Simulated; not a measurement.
# Ge2Zr2Se2, PBEsol: a self-consistent calculation at fixed positions

Program: an electronic-structure code (development build), plane waves with its own PAW datasets. The cell is strained, with displaced atoms. It was generated, and needn't be a real material.

## Input

Lengths are in Å, energies in eV and positions fractional. Keys for the starting density, mixing and convergence are left out.

```yaml
crystal:
  lattice:
    - [3.879342, 0.009394, -0.011756]
    - [0.009394, 3.781208, -0.038218]
    - [-0.026251, -0.085344, 8.394353]
  atoms:
    - { symbol: Ge, position: [0.020203, 0.06473, 0.974416] }
    - { symbol: Ge, position: [0.571691, 0.516006, 0.00564] }
    - { symbol: Zr, position: [0.012772, 0.537938, 0.270492] }
    - { symbol: Zr, position: [0.514313, 0.968125, 0.719329] }
    - { symbol: Se, position: [0.024778, 0.611071, 0.605432] }
    - { symbol: Se, position: [0.498076, 0.02591, 0.376834] }
kpoints:
  mp_grid: { grid: [5, 5, 2], shift: [0.0, 0.5, 0.0] }
magnetization:
  spin_polarized: false
scf:
  occupations: { method: cold, width: 0.0678 }
  lower_state_search: "off"
hamiltonian:
  pseudopotentials: { kind: paw }
  xc: pbesol
basis:
  ecutwfc: 420
```

## Result

- Free energy: -27618.0526 eV per cell, -4603.0088 eV per atom (its zero depends on the PAW datasets)
- Energy extrapolated to zero smearing: -27618.0526 eV per cell
- Valence electrons: 84
- k-points at the start of the run: 26
- Spin: not polarised

Electrons near each atom are the smooth valence density's integral over a sphere (radii in Å: Ge 1.40, Zr 1.40, Se 1.40). The spheres may overlap, only waves up to 11 Å⁻¹ are summed, and the values aren't ionic charges.

| Atom | Electrons |
|---|---|
| Ge 1 | 12.99 |
| Ge 2 | 13.00 |
| Zr 3 | 9.92 |
| Zr 4 | 10.03 |
| Se 5 | 15.23 |
| Se 6 | 15.13 |

Long-wave Fourier components of the smooth valence density, as its integral over the cell times exp(-iG·r), in electrons:

| h k l | d, Å | Re | Im |
|---|---|---|---|
| 0 0 1 | 8.393 | 0.12 | 0.27 |
| 0 0 2 | 4.197 | 10.3 | 2.18 |
| 1 0 0 | 3.879 | 0.85 | 1.37 |
| 0 1 0 | 3.781 | 1.98 | 6.02 |
| 1 0 -1 | 3.530 | 0.26 | 0.82 |
| 1 0 1 | 3.513 | 0.77 | 8.79 |
| 0 1 -1 | 3.474 | 2.57 | -9.47 |
| 0 1 1 | 3.421 | -7.63 | -6.88 |
| 1 0 -2 | 2.857 | 2.96 | 16.2 |
| 1 0 2 | 2.840 | 2.00 | -11.1 |
| 0 1 -2 | 2.838 | -12.3 | -21.4 |
| 0 0 3 | 2.798 | 33.5 | 5.68 |
| 0 1 2 | 2.781 | 6.83 | 14.7 |
| 1 1 0 | 2.714 | -11.2 | 0.80 |

This state isn't known to be the ground state.
